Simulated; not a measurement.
# Bi2O8PbNb2, a composed functional: a self-consistent calculation at fixed positions

Program: an electronic-structure code (development build), plane waves with its own PAW datasets. The cell is a crystal's, with a point defect. It was generated, and needn't be a real material.

## Input

Lengths are in Å, energies in eV and positions fractional. Keys for the starting density, mixing and convergence are left out.

```yaml
crystal:
  lattice:
    - [-2.697508, 2.742944, 0.007096]
    - [2.735123, 0.070461, 12.778734]
    - [2.718467, 2.76386, 0.018771]
  atoms:
    - { symbol: Bi, position: [0.211597, 0.405691, 0.787167] }
    - { symbol: Bi, position: [0.818208, 0.600672, 0.179872] }
    - { symbol: O, position: [0.230852, 0.48421, 0.254056] }
    - { symbol: O, position: [0.499518, 0.003896, 0.487128] }
    - { symbol: Pb, position: [0.012118, 0.011989, 0.01486] }
    - { symbol: O, position: [0.097775, 0.173155, 0.428467] }
    - { symbol: O, position: [0.367702, 0.838332, 0.068424] }
    - { symbol: Nb, position: [0.408043, 0.82594, 0.617999] }
    - { symbol: Nb, position: [0.555595, 0.172439, 0.445676] }
    - { symbol: O, position: [0.282275, 0.649839, 0.712189] }
    - { symbol: O, position: [0.654776, 0.352925, 0.32095] }
    - { symbol: O, position: [0.595948, 0.165106, 0.921515] }
    - { symbol: O, position: [0.764197, 0.496374, 0.759579] }
kpoints:
  mp_grid: { grid: [5, 2, 5], shift: [0.0, 0.5, 0.0] }
magnetization:
  spin_polarized: false
scf:
  occupations: { method: fermi_dirac }
  lower_state_search: "off"
hamiltonian:
  pseudopotentials: { kind: paw }
  xc: { exchange: { rpbe: 0.36, b88: 0.64 }, correlation: pbe }
basis:
  ecutwfc: 420
```

## Result

- Free energy: -50478.9259 eV per cell, -3882.9943 eV per atom (its zero depends on the PAW datasets)
- Energy extrapolated to zero smearing: -50478.8763 eV per cell
- Valence electrons: 118
- k-points at the start of the run: 25
- Spin: not polarised

Electrons near each atom are the smooth valence density's integral over a sphere (radii in Å: Bi 1.40, O 0.95, Pb 1.40, Nb 1.40). The spheres may overlap, only waves up to 11 Å⁻¹ are summed, and the values aren't ionic charges.

| Atom | Electrons |
|---|---|
| Bi 1 | 12.76 |
| Bi 2 | 12.58 |
| O 3 | 5.69 |
| O 4 | 5.63 |
| Pb 5 | 11.82 |
| O 6 | 5.86 |
| O 7 | 5.79 |
| Nb 8 | 11.57 |
| Nb 9 | 12.26 |
| O 10 | 5.51 |
| O 11 | 5.49 |
| O 12 | 5.81 |
| O 13 | 5.68 |

Long-wave Fourier components of the smooth valence density, as its integral over the cell times exp(-iG·r), in electrons:

| h k l | d, Å | Re | Im |
|---|---|---|---|
| 0 1 0 | 12.772 | -2.77 | -6.62 |
| 0 2 0 | 6.386 | 12.9 | -5.48 |
| 0 3 0 | 4.258 | -13.2 | -4.33 |
| 0 1 1 | 3.838 | -6.50 | 5.20 |
| 0 0 1 | 3.827 | -2.29 | 0.76 |
| 1 0 0 | 3.806 | -10.5 | -7.51 |
| 1 -1 0 | 3.802 | -14.6 | -1.99 |
| 0 2 1 | 3.541 | 1.47 | 0.27 |
| 0 1 -1 | 3.515 | 0.14 | 8.26 |
| 1 1 0 | 3.510 | -2.35 | -2.46 |
| 1 -2 0 | 3.501 | -0.62 | 7.89 |
| 0 4 0 | 3.193 | -11.5 | 5.10 |
| 0 3 1 | 3.102 | 20.8 | -2.16 |
| 1 2 0 | 3.078 | 29.6 | -3.81 |

This state isn't known to be the ground state.
